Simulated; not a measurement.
# Mn2Sb2Pd4, r2SCAN +U: a self-consistent calculation at fixed positions

Program: an electronic-structure code (development build), plane waves with its own PAW datasets. The cell matches entry 1538225 of the Crystallography Open Database, at 1.023 times its volume per atom.

## Input

Lengths are in Å, energies in eV and positions fractional. Keys for the starting density, mixing and convergence are left out.

```yaml
crystal:
  lattice:
    - [3.236446, 3.236446, 6.472892]
    - [6.472892, 3.236446, 3.236446]
    - [3.236446, 6.472892, 3.236446]
  atoms:
    - { symbol: Mn, position: [0.0, 0.0, 0.0], spin: 4.5 }
    - { symbol: Mn, position: [0.5, 0.5, 0.5], spin: 4.5 }
    - { symbol: Sb, position: [0.25, 0.25, 0.25] }
    - { symbol: Sb, position: [0.75, 0.75, 0.75] }
    - { symbol: Pd, position: [0.125, 0.125, 0.125], spin: 1.0 }
    - { symbol: Pd, position: [0.625, 0.625, 0.625], spin: 1.0 }
    - { symbol: Pd, position: [0.375, 0.375, 0.375], spin: 1.0 }
    - { symbol: Pd, position: [0.875, 0.875, 0.875], spin: 1.0 }
kpoints:
  mp_grid: { grid: [5, 5, 5], shift: [0.0, 0.0, 0.0] }
magnetization:
  spin_polarized: true
  magnetic_field: -146.56
scf:
  occupations: { method: methfessel_paxton, width: 0.022 }
hamiltonian:
  pseudopotentials: { kind: paw }
  xc: r2scan
  hubbard:
    projectors: all-electron-ortho-atomic
    sites:
      - { species: Mn, l: d, u_eff: 2.06 }
      - { species: Pd, l: d, u_eff: 2.79 }
basis:
  ecutwfc: 500
```

## Result

- Free energy: -48749.5612 eV per cell, -6093.6951 eV per atom (its zero depends on the PAW datasets)
- Energy extrapolated to zero smearing: -48749.5611 eV per cell
- Valence electrons: 132
- k-points at the start of the run: 19
- Spin: collinear
- Total spin moment of the cell: about -9.3 μB

Electrons near each atom are the smooth valence density's integral over a sphere (radii in Å: Mn 1.40, Sb 1.40, Pd 1.40). The spheres may overlap, only waves up to 11 Å⁻¹ are summed, and the values aren't ionic charges. The spin moments are the program's own, from other spheres that don't overlap.

| Atom | Electrons | Spin moment, μB |
|---|---|---|
| Mn 1 | 13.92 | -4.50 |
| Mn 2 | 13.92 | -4.50 |
| Sb 3 | 13.16 | 0.05 |
| Sb 4 | 13.16 | 0.05 |
| Pd 5 | 17.47 | -0.04 |
| Pd 6 | 17.47 | -0.04 |
| Pd 7 | 17.47 | -0.04 |
| Pd 8 | 17.47 | -0.04 |

Long-wave Fourier components of the smooth valence density, as its integral over the cell times exp(-iG·r), in electrons:

| h k l | d, Å | Re | Im |
|---|---|---|---|
| 0 1 1 | 3.737 | 2.29 | 0.00 |
| 1 0 1 | 3.737 | 2.29 | 0.00 |
| 1 1 0 | 3.737 | 2.29 | 0.00 |
| 2 2 2 | 3.737 | 2.28 | 0.00 |
| 1 2 1 | 3.236 | -9.42 | 0.00 |
| 2 1 1 | 3.236 | -9.42 | 0.00 |
| 1 1 2 | 3.236 | -9.42 | 0.00 |
| 0 1 -1 | 2.288 | 66.4 | 0.00 |
| 1 -1 0 | 2.288 | 66.4 | 0.00 |
| 1 0 -1 | 2.288 | 66.4 | 0.00 |
| 2 3 3 | 2.288 | 66.4 | 0.00 |
| 3 3 2 | 2.288 | 66.4 | 0.00 |
| 3 2 3 | 2.288 | 66.4 | 0.00 |
| 0 0 2 | 1.952 | 3.40 | 0.00 |

This state isn't known to be the ground state.
